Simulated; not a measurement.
# Ru3Re, RPBE +U with spin-orbit coupling: a self-consistent calculation at fixed positions

Program: an electronic-structure code (development build), plane waves with its own PAW datasets. The cell is a known structure type with other elements put in, at an estimated volume. It was generated, and needn't be a real material.

## Input

Lengths are in Å, energies in eV and positions fractional. Keys for the starting density, mixing and convergence are left out.

```yaml
crystal:
  lattice:
    - [3.763053, 0.0, 0.0]
    - [0.0, 3.763053, 0.0]
    - [0.0, 0.0, 3.763053]
  atoms:
    - { symbol: Ru, position: [0.0, 0.5, 0.5], spin: 2, spin_axis: [0.0, 0.0, 1.0] }
    - { symbol: Ru, position: [0.5, 0.0, 0.5], spin: 2, spin_axis: [0.0, 0.0, 1.0] }
    - { symbol: Ru, position: [0.5, 0.5, 0.0], spin: 2, spin_axis: [0.0, 0.0, 1.0] }
    - { symbol: Re, position: [0.0, 0.0, 0.0], spin: 2, spin_axis: [0.0, 0.0, 1.0] }
kpoints:
  mp_grid: { grid: [5, 5, 5], shift: [0.5, 0.5, 0.5] }
magnetization:
  noncollinear: true
  spin_orbit: true
scf:
  occupations: { method: fermi_dirac }
hamiltonian:
  pseudopotentials: { kind: paw_fr }
  xc: rpbe
  hubbard:
    projectors: all-electron-ortho-atomic
    sites: [{ species: Re, l: d, u_eff: 1.04 }]
basis:
  ecutwfc: 420
```

## Result

- Free energy: -28568.8707 eV per cell, -7142.2177 eV per atom (its zero depends on the PAW datasets)
- Energy extrapolated to zero smearing: -28568.8030 eV per cell
- Valence electrons: 63
- k-points at the start of the run: 18
- Spin: spinor wavefunctions, with every site's spin moment under 0.01 μB

Electrons near each atom are the smooth valence density's integral over a sphere (radii in Å: Ru 1.40, Re 1.40). The spheres may overlap, only waves up to 11 Å⁻¹ are summed, and the values aren't ionic charges.

| Atom | Electrons |
|---|---|
| Ru 1 | 15.62 |
| Ru 2 | 15.62 |
| Ru 3 | 15.62 |
| Re 4 | 13.98 |

Eigenvalues of the Hubbard occupation matrices (spin and orbital together):

- Re 4 5d: 0.51 0.51 0.51 0.51 0.57 0.57 0.66 0.66 0.66 0.66

Long-wave Fourier components of the smooth valence density, as its integral over the cell times exp(-iG·r), in electrons:

| h k l | d, Å | Re | Im |
|---|---|---|---|
| 0 0 1 | 3.763 | -1.42 | 0.00 |
| 0 1 0 | 3.763 | -1.42 | 0.00 |
| 1 0 0 | 3.763 | -1.42 | 0.00 |
| 0 1 1 | 2.661 | -1.42 | 0.00 |
| 0 1 -1 | 2.661 | -1.42 | 0.00 |
| 1 0 1 | 2.661 | -1.42 | 0.00 |
| 1 0 -1 | 2.661 | -1.42 | 0.00 |
| 1 1 0 | 2.661 | -1.42 | 0.00 |
| 1 -1 0 | 2.661 | -1.42 | 0.00 |
| 1 1 1 | 2.173 | 24.8 | 0.00 |
| 1 1 -1 | 2.173 | 24.8 | 0.00 |
| 1 -1 1 | 2.173 | 24.8 | 0.00 |
| 1 -1 -1 | 2.173 | 24.8 | 0.00 |
| 0 0 2 | 1.881 | 19.4 | 0.00 |

This state isn't known to be the ground state.
